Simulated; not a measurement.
# YbRhF6Se, PBEsol: a self-consistent calculation at fixed positions

Program: an electronic-structure code (development build), plane waves with its own PAW datasets. The cell is a crystal's, with a point defect. It was generated, and needn't be a real material.

## Input

Lengths are in Å, energies in eV and positions fractional. Keys for the starting density, mixing and convergence are left out.

```yaml
crystal:
  lattice:
    - [2.828477, 4.841788, -0.031441]
    - [-2.721144, 4.779819, 0.075655]
    - [-0.132195, -3.184221, 5.041405]
  atoms:
    - { symbol: Yb, position: [0.513469, 0.510106, 0.50229] }
    - { symbol: Rh, position: [0.994984, 0.993064, 0.991716] }
    - { symbol: F, position: [0.228535, 0.898057, 0.760945] }
    - { symbol: F, position: [0.628893, 0.239714, 0.748165] }
    - { symbol: F, position: [0.90347, 0.632092, 0.766137] }
    - { symbol: F, position: [0.776413, 0.105617, 0.246087] }
    - { symbol: F, position: [0.372433, 0.76305, 0.242202] }
    - { symbol: F, position: [0.127491, 0.36226, 0.244973] }
    - { symbol: Se, position: [0.816394, 0.740009, 0.300436] }
kpoints:
  mp_grid: { grid: [4, 4, 4], shift: [0.0, 0.0, 0.0] }
magnetization:
  spin_polarized: false
scf:
  occupations: { method: gaussian, width: 0.096 }
  lower_state_search: "off"
hamiltonian:
  pseudopotentials: { kind: paw }
  xc: pbesol
total_charge: 1
basis:
  ecutwfc: 420
```

## Result

- Free energy: -30248.6664 eV per cell, -3360.9629 eV per atom (its zero depends on the PAW datasets)
- Energy extrapolated to zero smearing: -30248.6420 eV per cell
- Valence electrons: 98
- k-points at the start of the run: 36
- Spin: not polarised

Electrons near each atom are the smooth valence density's integral over a sphere (radii in Å: Yb 1.40, Rh 1.40, F 0.96, Se 1.40). The spheres may overlap, only waves up to 11 Å⁻¹ are summed, and the values aren't ionic charges.

| Atom | Electrons |
|---|---|
| Yb 1 | 22.00 |
| Rh 2 | 16.03 |
| F 3 | 6.61 |
| F 4 | 6.64 |
| F 5 | 6.65 |
| F 6 | 6.66 |
| F 7 | 6.67 |
| F 8 | 6.67 |
| Se 9 | 14.71 |

Long-wave Fourier components of the smooth valence density, as its integral over the cell times exp(-iG·r), in electrons:

| h k l | d, Å | Re | Im |
|---|---|---|---|
| 0 0 1 | 5.053 | -8.74 | -11.4 |
| 0 1 0 | 4.590 | -4.43 | 14.7 |
| 1 0 0 | 4.583 | 1.79 | 13.0 |
| 1 1 -1 | 4.572 | -4.36 | -10.5 |
| 1 0 -1 | 4.141 | 24.4 | -1.25 |
| 1 1 0 | 4.079 | 24.6 | 3.11 |
| 0 1 -1 | 3.963 | 23.8 | -4.60 |
| 0 1 1 | 3.021 | 33.4 | -2.34 |
| 1 1 -2 | 2.963 | 32.0 | 0.88 |
| 1 0 1 | 2.946 | 30.6 | -7.44 |
| 2 1 -1 | 2.803 | 19.2 | -6.27 |
| 1 -1 0 | 2.773 | 21.6 | -5.29 |
| 1 2 -1 | 2.749 | 20.2 | -1.61 |
| 1 0 -2 | 2.605 | -5.66 | -9.49 |

This state isn't known to be the ground state.
